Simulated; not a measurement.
# Si2B4C4, r2SCAN: a self-consistent calculation at fixed positions

Program: an electronic-structure code (development build), plane waves with its own PAW datasets. The cell is a known structure type with other elements put in, then strained and with its atoms displaced. It was generated, and needn't be a real material.

## Input

Lengths are in Å, energies in eV and positions fractional. Keys for the starting density, mixing and convergence are left out.

```yaml
crystal:
  lattice:
    - [4.898998, 0.007243, -0.012196]
    - [0.007243, 4.931712, -0.042164]
    - [-0.008119, -0.028068, 3.279853]
  atoms:
    - { symbol: Si, position: [0.000631, 0.999848, 0.998017] }
    - { symbol: Si, position: [0.499481, 0.494132, 0.994097] }
    - { symbol: B, position: [0.356882, 0.867008, 0.499345] }
    - { symbol: B, position: [0.1383, 0.366098, 0.500489] }
    - { symbol: B, position: [0.635708, 0.139436, 0.500198] }
    - { symbol: B, position: [0.867537, 0.632752, 0.492086] }
    - { symbol: C, position: [0.162925, 0.66315, 0.501588] }
    - { symbol: C, position: [0.336314, 0.163139, 0.498566] }
    - { symbol: C, position: [0.832822, 0.331975, 0.497885] }
    - { symbol: C, position: [0.667745, 0.840731, 0.503148] }
kpoints:
  mp_grid: { grid: [4, 4, 6], shift: [0.0, 0.0, 0.5] }
magnetization:
  spin_polarized: false
scf:
  occupations: { method: gaussian, width: 0.0386 }
  lower_state_search: "off"
hamiltonian:
  pseudopotentials: { kind: paw }
  xc: r2scan
basis:
  ecutwfc: 500
```

## Result

- Free energy: -2900.3521 eV per cell, -290.0352 eV per atom (its zero depends on the PAW datasets)
- Energy extrapolated to zero smearing: -2900.3514 eV per cell
- Valence electrons: 36
- k-points at the start of the run: 48
- Spin: not polarised

Electrons near each atom are the smooth valence density's integral over a sphere (radii in Å: Si 1.40, B 1.15, C 1.06). The spheres may overlap, only waves up to 11 Å⁻¹ are summed, and the values aren't ionic charges.

| Atom | Electrons |
|---|---|
| Si 1 | 3.19 |
| Si 2 | 3.18 |
| B 3 | 4.54 |
| B 4 | 4.58 |
| B 5 | 4.70 |
| B 6 | 4.57 |
| C 7 | 4.79 |
| C 8 | 4.78 |
| C 9 | 4.75 |
| C 10 | 4.66 |

Long-wave Fourier components of the smooth valence density, as its integral over the cell times exp(-iG·r), in electrons:

| h k l | d, Å | Re | Im |
|---|---|---|---|
| 0 1 0 | 4.931 | 0.10 | -0.25 |
| 1 0 0 | 4.899 | 0.10 | -0.05 |
| 1 1 0 | 3.480 | -2.82 | 0.33 |
| 1 -1 0 | 3.470 | -3.09 | -0.20 |
| 0 0 1 | 3.280 | -14.5 | 0.00 |
| 0 1 -1 | 2.752 | -0.03 | 0.06 |
| 1 0 -1 | 2.731 | -0.10 | 0.07 |
| 1 0 1 | 2.719 | -0.03 | -0.06 |
| 0 1 1 | 2.709 | -0.12 | 0.13 |
| 0 2 0 | 2.466 | -3.43 | 0.00 |
| 2 0 0 | 2.450 | -3.72 | -0.02 |
| 1 1 -1 | 2.406 | 4.40 | -0.23 |
| 1 -1 1 | 2.394 | 4.40 | 0.12 |
| 1 -1 -1 | 2.373 | 4.49 | 0.06 |

This state isn't known to be the ground state.
